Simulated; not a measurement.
# K2IrCl6, a composed functional: a self-consistent calculation at fixed positions

Program: an electronic-structure code (development build), plane waves with its own PAW datasets. The cell is a known structure type with other elements put in, then strained and with its atoms displaced. It was generated, and needn't be a real material.

## Input

Lengths are in Å, energies in eV and positions fractional. Keys for the starting density, mixing and convergence are left out.

```yaml
crystal:
  lattice:
    - [-0.049174, 4.73006, 4.763583]
    - [4.916595, -0.082763, 4.797172]
    - [4.893423, 4.740477, -0.059591]
  atoms:
    - { symbol: K, position: [0.239267, 0.246353, 0.26039] }
    - { symbol: K, position: [0.748723, 0.757619, 0.750407] }
    - { symbol: Ir, position: [0.996945, 0.001349, 0.000897] }
    - { symbol: Cl, position: [0.756293, 0.243646, 0.249952] }
    - { symbol: Cl, position: [0.246683, 0.753938, 0.238249] }
    - { symbol: Cl, position: [0.234864, 0.769525, 0.753327] }
    - { symbol: Cl, position: [0.757908, 0.243897, 0.755743] }
    - { symbol: Cl, position: [0.230395, 0.2594, 0.755846] }
    - { symbol: Cl, position: [0.747228, 0.75966, 0.240131] }
kpoints:
  mp_grid: { grid: [3, 3, 3], shift: [0.5, 0.0, 0.5] }
magnetization:
  spin_polarized: false
scf:
  occupations: { method: fermi_dirac }
  lower_state_search: "off"
hamiltonian:
  pseudopotentials: { kind: paw }
  xc: { exchange: r2scan, correlation: pbesol }
basis:
  ecutwfc: 500
```

## Result

- Free energy: -21585.7987 eV per cell, -2398.4221 eV per atom (its zero depends on the PAW datasets)
- Energy extrapolated to zero smearing: -21585.6976 eV per cell
- Valence electrons: 77
- k-points at the start of the run: 14
- Spin: not polarised

Electrons near each atom are the smooth valence density's integral over a sphere (radii in Å: K 1.40, Ir 1.40, Cl 1.28). The spheres may overlap, only waves up to 11 Å⁻¹ are summed, and the values aren't ionic charges.

| Atom | Electrons |
|---|---|
| K 1 | 7.80 |
| K 2 | 7.80 |
| Ir 3 | 15.93 |
| Cl 4 | 6.24 |
| Cl 5 | 6.27 |
| Cl 6 | 6.26 |
| Cl 7 | 6.28 |
| Cl 8 | 6.25 |
| Cl 9 | 6.26 |

Long-wave Fourier components of the smooth valence density, as the integral over the cell of the density times exp(-iG·r), in electrons:

| h k l | d, Å | Re | Im |
|---|---|---|---|
| 0 1 0 | 5.640 | 16.1 | -0.18 |
| 0 0 1 | 5.604 | 15.1 | -0.05 |
| 1 0 0 | 5.586 | 16.4 | 0.36 |
| 1 1 1 | 5.511 | 14.6 | 0.07 |
| 0 1 1 | 4.929 | 10.6 | 0.78 |
| 1 1 0 | 4.809 | 10.5 | -0.54 |
| 1 0 1 | 4.776 | 10.4 | 1.16 |
| 1 -1 0 | 3.456 | 13.9 | 1.55 |
| 1 0 -1 | 3.452 | 13.9 | 0.01 |
| 1 2 1 | 3.433 | 13.8 | 0.73 |
| 0 1 -1 | 3.422 | 13.8 | 0.67 |
| 1 1 2 | 3.404 | 13.8 | -0.16 |
| 2 1 1 | 3.356 | 13.7 | -0.12 |
| 0 2 1 | 2.970 | 7.89 | -0.04 |

This state isn't known to be the ground state.
